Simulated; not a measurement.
# O3FeLa, PBEsol with spin-orbit coupling: a self-consistent calculation at fixed positions

Program: an electronic-structure code (development build), plane waves with its own PAW datasets. The cell is a known structure type with other elements put in, at an estimated volume. It was generated, and needn't be a real material.

## Input

Lengths are in Å, energies in eV and positions fractional. Keys for the starting density, mixing and convergence are left out.

```yaml
crystal:
  lattice:
    - [3.825003, 0.0, 0.0]
    - [0.0, 3.825003, 0.0]
    - [0.0, 0.0, 3.825003]
  atoms:
    - { symbol: O, position: [0.5, 0.5, 0.0] }
    - { symbol: O, position: [0.0, 0.5, 0.5] }
    - { symbol: O, position: [0.5, 0.0, 0.5] }
    - { symbol: Fe, position: [0.5, 0.5, 0.5], spin: 4, spin_axis: [0.06479, 0.82726, -0.55807] }
    - { symbol: La, position: [0.0, 0.0, 0.0] }
kpoints:
  mp_grid: { grid: [5, 5, 5], shift: [0.5, 0.5, 0.5] }
magnetization:
  noncollinear: true
  spin_orbit: true
scf:
  occupations: { method: fermi_dirac, width: 0.0601 }
hamiltonian:
  pseudopotentials: { kind: paw_fr }
  xc: pbesol
basis:
  ecutwfc: 420
```

## Result

- Free energy: -12302.7225 eV per cell, -2460.5445 eV per atom (its zero depends on the PAW datasets)
- Energy extrapolated to zero smearing: -12302.6996 eV per cell
- Valence electrons: 45
- k-points at the start of the run: 63
- Spin: spinor wavefunctions
- Total spin moment of the cell: about (0.2, 2.4, -1.6) μB

Electrons near each atom are the smooth valence density's integral over a sphere (radii in Å: O 0.95, Fe 1.40, La 1.40). The spheres may overlap, only waves up to 11 Å⁻¹ are summed, and the values aren't ionic charges. The spin moments are the program's own, under a smooth weight round each atom that overlaps its neighbours', so an atom can show some of a neighbour's spin and they needn't add up to the total.

| Atom | Electrons | Spin moment (x, y, z), μB |
|---|---|---|
| O 1 | 5.70 | 0.02, 0.28, -0.19 |
| O 2 | 5.70 | 0.02, 0.28, -0.19 |
| O 3 | 5.70 | 0.02, 0.28, -0.19 |
| Fe 4 | 16.99 | 0.16, 2.06, -1.39 |
| La 5 | 8.14 | 0.00, 0.00, 0.00 |

Long-wave Fourier components of the smooth valence density, as its integral over the cell times exp(-iG·r), in electrons:

| h k l | d, Å | Re | Im |
|---|---|---|---|
| 0 0 1 | 3.825 | -12.1 | 0.00 |
| 0 1 0 | 3.825 | -12.1 | 0.00 |
| 1 0 0 | 3.825 | -12.1 | 0.00 |
| 0 1 1 | 2.705 | 9.75 | 0.00 |
| 0 1 -1 | 2.705 | 9.75 | 0.00 |
| 1 0 1 | 2.705 | 9.75 | 0.00 |
| 1 0 -1 | 2.705 | 9.75 | 0.00 |
| 1 1 0 | 2.705 | 9.75 | 0.00 |
| 1 -1 0 | 2.705 | 9.75 | 0.00 |
| 1 1 1 | 2.208 | 3.12 | 0.00 |
| 1 1 -1 | 2.208 | 3.12 | 0.00 |
| 1 -1 1 | 2.208 | 3.12 | 0.00 |
| 1 -1 -1 | 2.208 | 3.12 | 0.00 |
| 0 0 2 | 1.913 | 17.6 | 0.00 |

This state isn't known to be the ground state.
